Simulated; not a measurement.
# Mn4Si12, a composed functional: a self-consistent calculation at fixed positions

Program: an electronic-structure code (development build), plane waves with its own PAW datasets. The cell is a known structure type with other elements put in, at an estimated volume. It was generated, and needn't be a real material.

## Input

Lengths are in Å, energies in eV and positions fractional. Keys for the starting density, mixing and convergence are left out.

```yaml
crystal:
  lattice:
    - [6.186488, 0.0, 0.0]
    - [0.0, 6.186488, 0.0]
    - [0.0, 0.0, 6.409465]
  atoms:
    - { symbol: Mn, position: [0.34101, 0.34101, 0.0] }
    - { symbol: Mn, position: [0.15899, 0.84101, 0.5] }
    - { symbol: Mn, position: [0.65899, 0.65899, 0.0] }
    - { symbol: Mn, position: [0.84101, 0.15899, 0.5] }
    - { symbol: Si, position: [0.0, 0.5, 0.0] }
    - { symbol: Si, position: [0.0, 0.5, 0.5] }
    - { symbol: Si, position: [0.5, 0.0, 0.5] }
    - { symbol: Si, position: [0.5, 0.0, 0.0] }
    - { symbol: Si, position: [0.15468, 0.15468, 0.26404] }
    - { symbol: Si, position: [0.34532, 0.65468, 0.76404] }
    - { symbol: Si, position: [0.84532, 0.84532, 0.26404] }
    - { symbol: Si, position: [0.65468, 0.34532, 0.76404] }
    - { symbol: Si, position: [0.65468, 0.34532, 0.23596] }
    - { symbol: Si, position: [0.84532, 0.84532, 0.73596] }
    - { symbol: Si, position: [0.34532, 0.65468, 0.23596] }
    - { symbol: Si, position: [0.15468, 0.15468, 0.73596] }
kpoints:
  mp_grid: { grid: [3, 3, 3], shift: [0.0, 0.0, 0.0] }
magnetization:
  spin_polarized: false
scf:
  occupations: { method: fermi_dirac }
  lower_state_search: "off"
hamiltonian:
  pseudopotentials: { kind: paw }
  xc: { exchange: { slater: 0.84, rpbe: 0.16 }, correlation: pbe }
basis:
  ecutwfc: 420
```

## Result

- Free energy: -22538.0104 eV per cell, -1408.6257 eV per atom (its zero depends on the PAW datasets)
- Energy extrapolated to zero smearing: -22537.8071 eV per cell
- Valence electrons: 108
- k-points at the start of the run: 6
- Spin: not polarised

Electrons near each atom are the smooth valence density's integral over a sphere (radii in Å: Mn 1.40, Si 1.40). The spheres may overlap, only waves up to 11 Å⁻¹ are summed, and the values aren't ionic charges.

| Atom | Electrons |
|---|---|
| Mn 1 | 15.33 |
| Mn 2 | 15.33 |
| Mn 3 | 15.33 |
| Mn 4 | 15.33 |
| Si 5 | 3.36 |
| Si 6 | 3.36 |
| Si 7 | 3.36 |
| Si 8 | 3.36 |
| Si 9 | 3.32 |
| Si 10 | 3.32 |
| Si 11 | 3.32 |
| Si 12 | 3.32 |
| Si 13 | 3.32 |
| Si 14 | 3.32 |
| Si 15 | 3.32 |
| Si 16 | 3.32 |

Long-wave Fourier components of the smooth valence density, as its integral over the cell times exp(-iG·r), in electrons:

| h k l | d, Å | Re | Im |
|---|---|---|---|
| 0 1 1 | 4.451 | -28.1 | 0.00 |
| 0 1 -1 | 4.451 | -28.1 | 0.00 |
| 1 0 1 | 4.451 | -28.1 | 0.00 |
| 1 0 -1 | 4.451 | -28.1 | 0.00 |
| 1 1 0 | 4.375 | 11.6 | 0.00 |
| 1 -1 0 | 4.375 | 11.6 | 0.00 |
| 1 1 1 | 3.613 | -32.1 | 0.00 |
| 1 1 -1 | 3.613 | -32.1 | 0.00 |
| 1 -1 1 | 3.613 | 32.1 | 0.00 |
| 1 -1 -1 | 3.613 | 32.1 | 0.00 |
| 0 0 2 | 3.205 | 39.0 | 0.00 |
| 0 2 0 | 3.093 | -16.7 | 0.00 |
| 2 0 0 | 3.093 | -16.7 | 0.00 |
| 1 2 0 | 2.767 | 25.8 | 0.00 |

This state isn't known to be the ground state.
